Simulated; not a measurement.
# TaCuN2, a composed functional: a self-consistent calculation at fixed positions

Program: an electronic-structure code (development build), plane waves with its own PAW datasets. The cell is strained, with displaced atoms. It was generated, and needn't be a real material.

## Input

Lengths are in Å, energies in eV and positions fractional. Keys for the starting density, mixing and convergence are left out.

```yaml
crystal:
  lattice:
    - [3.09751, -0.004772, -0.009256]
    - [-1.552887, 2.614587, 0.127335]
    - [-0.014402, -1.478839, 5.510547]
  atoms:
    - { symbol: Ta, position: [0.505833, 0.998274, 0.508699] }
    - { symbol: Cu, position: [0.960523, 0.96801, 0.990798], spin: 1.0 }
    - { symbol: "N", position: [0.076582, 0.252912, 0.333494] }
    - { symbol: "N", position: [0.857941, 0.735663, 0.621033] }
kpoints:
  mp_grid: { grid: [4, 4, 2], shift: [0, 0, 0] }
magnetization:
  spin_polarized: true
scf:
  occupations: { method: fermi_dirac }
hamiltonian:
  pseudopotentials: { kind: paw }
  xc:
    exchange: pbe
    correlation: pbe
    exx: { coeff: 0.226, omega: 0.113 }
basis:
  ecutwfc: 420
```

## Result

The hybrid ran on the mesh above. Its free energy and density were then corrected to a 7×7×3 mesh, by adding the change that a PBE run showed between the two meshes.

- Free energy: -17324.4243 eV per cell, -4331.1061 eV per atom (its zero depends on the PAW datasets)
- Valence electrons: 42
- k-points at the start of the run: 20
- Spin: collinear, with every site's spin moment under 0.01 μB

Electrons near each atom are the smooth valence density's integral over a sphere (radii in Å: Ta 1.40, Cu 1.40, N 1.02). The spheres may overlap, only waves up to 11 Å⁻¹ are summed, and the values aren't ionic charges.

| Atom | Electrons |
|---|---|
| Ta 1 | 12.81 |
| Cu 2 | 18.59 |
| N 3 | 5.27 |
| N 4 | 5.55 |

Long-wave Fourier components of the smooth valence density, as its integral over the cell times exp(-iG·r), in electrons:

| h k l | d, Å | Re | Im |
|---|---|---|---|
| 0 0 1 | 5.574 | 1.51 | 0.69 |
| 0 0 2 | 2.787 | 18.5 | 0.51 |
| 1 -1 0 | 2.654 | 11.9 | 1.56 |
| 1 0 0 | 2.644 | 12.6 | 4.60 |
| 0 1 0 | 2.555 | 18.1 | 2.76 |
| 0 1 -1 | 2.537 | 13.0 | 1.01 |
| 1 0 -1 | 2.503 | 18.3 | 2.56 |
| 1 -1 1 | 2.501 | 19.8 | 1.40 |
| 1 -1 -1 | 2.303 | 11.8 | -0.29 |
| 1 0 1 | 2.288 | 11.6 | 1.63 |
| 0 1 1 | 2.155 | 4.07 | 2.62 |
| 0 1 -2 | 2.123 | 11.4 | 2.58 |
| 1 0 -2 | 2.039 | 4.36 | 1.54 |
| 1 -1 2 | 2.033 | 4.17 | 0.64 |

This state isn't known to be the ground state.
